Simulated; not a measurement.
# F6MnRb2Na, LDA +U: a self-consistent calculation at fixed positions

Program: an electronic-structure code (development build), plane waves with its own PAW datasets. The cell is strained, with displaced atoms. It was generated, and needn't be a real material.

## Input

Lengths are in Å, energies in eV and positions fractional. Keys for the starting density, mixing and convergence are left out.

```yaml
crystal:
  lattice:
    - [-0.009508, 5.873747, -0.011064]
    - [5.834264, -0.009508, 0.011776]
    - [2.903757, 2.940219, -4.280834]
  atoms:
    - { symbol: F, position: [0.242657, 0.236154, 0.517078] }
    - { symbol: F, position: [0.769704, 0.760296, 0.461159] }
    - { symbol: Mn, position: [0.992526, 0.992563, 0.01189] }
    - { symbol: Rb, position: [0.745182, 0.25249, 0.497389] }
    - { symbol: Rb, position: [0.26142, 0.748997, 0.491655] }
    - { symbol: F, position: [0.216047, 0.21025, 0.014772] }
    - { symbol: F, position: [0.214883, 0.778128, 0.001014] }
    - { symbol: F, position: [0.783003, 0.800849, 0.993806] }
    - { symbol: F, position: [0.782216, 0.229245, 0.003591] }
    - { symbol: Na, position: [0.504694, 0.506303, 0.994625] }
kpoints:
  mp_grid: { grid: [4, 4, 4], shift: [0.5, 0.0, 0.0] }
magnetization:
  spin_polarized: false
scf:
  occupations: { method: fermi_dirac }
  lower_state_search: "off"
hamiltonian:
  pseudopotentials: { kind: paw }
  xc: lda
  hubbard:
    projectors: all-electron-ortho-atomic
    sites: [{ species: Mn, l: d, u: 4.39, j: 0.78 }]
basis:
  ecutwfc: 420
```

## Result

- Free energy: -16417.5836 eV per cell, -1641.7584 eV per atom (its zero depends on the PAW datasets)
- Energy extrapolated to zero smearing: -16417.5092 eV per cell
- Valence electrons: 84
- k-points at the start of the run: 32
- Spin: not polarised

Electrons near each atom are the smooth valence density's integral over a sphere (radii in Å: F 0.96, Mn 1.40, Rb 1.40, Na 1.40). The spheres may overlap, only waves up to 11 Å⁻¹ are summed, and the values aren't ionic charges.

| Atom | Electrons |
|---|---|
| F 1 | 6.67 |
| F 2 | 6.70 |
| Mn 3 | 16.20 |
| Rb 4 | 7.45 |
| Rb 5 | 7.45 |
| F 6 | 6.71 |
| F 7 | 6.72 |
| F 8 | 6.75 |
| F 9 | 6.70 |
| Na 10 | 8.41 |

Eigenvalues of the Hubbard occupation matrices (for one spin):

- Mn 3 3d: 0.17 0.27 0.28 0.93 0.97

Long-wave Fourier components of the smooth valence density, as the integral over the cell of the density times exp(-iG·r), in electrons:

| h k l | d, Å | Re | Im |
|---|---|---|---|
| 1 0 1 | 4.852 | 11.1 | -0.39 |
| 1 0 0 | 4.835 | 10.7 | 0.77 |
| 0 1 0 | 4.830 | 11.2 | 0.65 |
| 0 1 1 | 4.812 | 11.1 | -0.45 |
| 0 0 1 | 4.281 | 20.2 | -2.44 |
| 1 -1 0 | 4.146 | 21.1 | -0.27 |
| 1 1 1 | 4.133 | 21.5 | 0.68 |
| 1 -1 1 | 2.986 | 14.8 | -0.59 |
| 1 1 0 | 2.974 | 15.4 | 0.74 |
| 1 1 2 | 2.973 | 15.0 | -0.99 |
| 1 -1 -1 | 2.970 | 14.9 | 1.70 |
| 2 0 1 | 2.937 | 15.7 | 0.05 |
| 0 2 1 | 2.917 | 15.8 | 2.62 |
| 1 0 2 | 2.571 | 3.26 | -1.52 |

A later search on this cell and these settings reached a state 32 meV per atom lower, so the state above isn't the ground state. Spin polarisation was switched off, and a magnetic state may lie much lower.
